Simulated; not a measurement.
# Cu2CaS2, HSE06: a self-consistent calculation at fixed positions

Program: an electronic-structure code (development build), plane waves with its own PAW datasets. The cell matches entry 4001658 of the Crystallography Open Database, at 1.012 times its volume per atom.

## Input

Lengths are in Å, energies in eV and positions fractional. Keys for the starting density, mixing and convergence are left out.

```yaml
crystal:
  lattice:
    - [1.97802, 3.426032, 0.0]
    - [-1.97802, 3.426032, 0.0]
    - [0.0, 0.0, 6.549557]
  atoms:
    - { symbol: Cu, position: [0.3333, 0.3334, 0.37649], spin: 1.0 }
    - { symbol: Cu, position: [0.6667, 0.6666, 0.62351], spin: 1.0 }
    - { symbol: Ca, position: [0.0, 0.0, 0.0], spin: 0.0 }
    - { symbol: S, position: [0.3333, 0.3334, 0.7463], spin: 0.0 }
    - { symbol: S, position: [0.6667, 0.6666, 0.2537], spin: 0.0 }
kpoints:
  mp_grid: { grid: [3, 3, 2], shift: [0, 0, 0] }
magnetization:
  spin_polarized: true
scf:
  occupations: { method: fermi_dirac, width: 0.1089 }
hamiltonian:
  pseudopotentials: { kind: paw }
  xc: hse06
basis:
  ecutwfc: 420
```

## Result

The hybrid ran on the mesh above. Its free energy and density were then corrected to a 5×5×3 mesh, by adding the change that a PBE run showed between the two meshes.

- Free energy: -16876.6039 eV per cell, -3375.3208 eV per atom (its zero depends on the PAW datasets)
- Valence electrons: 60
- k-points at the start of the run: 8
- Spin: collinear, with every site's spin moment under 0.01 μB

Electrons near each atom are the smooth valence density's integral over a sphere (radii in Å: Cu 1.40, Ca 1.40, S 1.32). The spheres may overlap, only waves up to 11 Å⁻¹ are summed, and the values aren't ionic charges.

| Atom | Electrons |
|---|---|
| Cu 1 | 18.54 |
| Cu 2 | 18.54 |
| Ca 3 | 8.44 |
| S 4 | 5.49 |
| S 5 | 5.49 |

Long-wave Fourier components of the smooth valence density, as its integral over the cell times exp(-iG·r), in electrons:

| h k l | d, Å | Re | Im |
|---|---|---|---|
| 0 0 1 | 6.550 | -17.2 | 0.00 |
| 1 1 0 | 3.426 | -12.5 | 0.00 |
| 1 0 0 | 3.426 | -12.5 | 0.00 |
| 0 1 0 | 3.426 | -12.5 | 0.00 |
| 0 0 2 | 3.275 | 0.45 | 0.00 |
| 1 0 1 | 3.036 | 3.00 | 0.00 |
| 1 0 -1 | 3.036 | 29.3 | 0.00 |
| 1 1 1 | 3.036 | 29.3 | 0.00 |
| 1 1 -1 | 3.036 | 3.00 | 0.00 |
| 0 1 1 | 3.036 | 3.02 | 0.00 |
| 0 1 -1 | 3.036 | 29.3 | 0.00 |
| 1 1 2 | 2.367 | -16.6 | 0.00 |
| 1 1 -2 | 2.367 | 28.1 | 0.00 |
| 1 0 2 | 2.367 | 28.1 | 0.00 |

This state isn't known to be the ground state.
